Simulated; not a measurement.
# Ti2O4, a composed functional: a self-consistent calculation at fixed positions

Program: an electronic-structure code (development build), plane waves with its own PAW datasets. The cell is strained, with displaced atoms. It was generated, and needn't be a real material.

## Input

Lengths are in Å, energies in eV and positions fractional. Keys for the starting density, mixing and convergence are left out.

```yaml
crystal:
  lattice:
    - [-1.89080837, 1.78113633, 4.61747382]
    - [1.83784205, -1.98201818, 4.67626675]
    - [1.89058142, 1.98179123, -4.69731961]
  atoms:
    - { symbol: Ti, position: [0.988828, 0.00325874, 0.99961524], spin: 1.0 }
    - { symbol: Ti, position: [0.74595653, 0.23905425, 0.48537074], spin: 1.0 }
    - { symbol: O, position: [0.18031517, 0.18865774, 0.99783839] }
    - { symbol: O, position: [0.91184104, 0.43498936, 0.50452069] }
    - { symbol: O, position: [0.5689368, 0.07142957, 0.5076598] }
    - { symbol: O, position: [0.80729067, 0.82943605, 0.99215421] }
kpoints:
  mp_grid: { grid: [3, 3, 4], shift: [0, 0, 0] }
magnetization:
  spin_polarized: true
scf:
  occupations: { method: fermi_dirac }
hamiltonian:
  pseudopotentials: { kind: paw }
  xc:
    exchange: pbe
    correlation: pbe
    exx: { coeff: 0.456, omega: 0.31 }
basis:
  ecutwfc: 420
```

## Result

The hybrid ran on the mesh above. Its free energy and density were then corrected to a 5×5×7 mesh, by adding the change that a PBE run showed between the two meshes.

- Free energy: -7270.1666 eV per cell, -1211.6944 eV per atom (its zero depends on the PAW datasets)
- Valence electrons: 48
- k-points at the start of the run: 19
- Spin: collinear, with every site's spin moment under 0.01 μB

Electrons near each atom are the smooth valence density's integral over a sphere (radii in Å: Ti 1.40, O 0.95). The spheres may overlap, only waves up to 11 Å⁻¹ are summed, and the values aren't ionic charges.

| Atom | Electrons |
|---|---|
| Ti 1 | 13.11 |
| Ti 2 | 13.48 |
| O 3 | 5.97 |
| O 4 | 6.12 |
| O 5 | 5.99 |
| O 6 | 6.10 |

Long-wave Fourier components of the smooth valence density, as its integral over the cell times exp(-iG·r), in electrons:

| h k l | d, Å | Re | Im |
|---|---|---|---|
| 1 1 -1 | 4.644 | -0.50 | 1.27 |
| 0 1 -1 | 3.538 | 12.4 | 11.4 |
| 1 0 -1 | 3.474 | 11.8 | -11.9 |
| 0 1 0 | 3.446 | 12.5 | -12.3 |
| 1 0 0 | 3.435 | 11.1 | 13.1 |
| 1 -1 0 | 2.648 | -0.03 | 0.97 |
| 0 0 1 | 2.647 | 0.02 | -0.01 |
| 1 2 -2 | 2.442 | -2.53 | 2.91 |
| 2 1 -2 | 2.395 | 0.08 | -0.74 |
| 1 2 -1 | 2.369 | -1.57 | -0.76 |
| 2 1 -1 | 2.341 | -2.44 | 2.46 |
| 1 1 -2 | 2.338 | 1.98 | -0.42 |
| 0 2 -1 | 2.323 | 1.85 | 0.70 |
| 2 2 -2 | 2.322 | 8.10 | 0.36 |

This state isn't known to be the ground state.
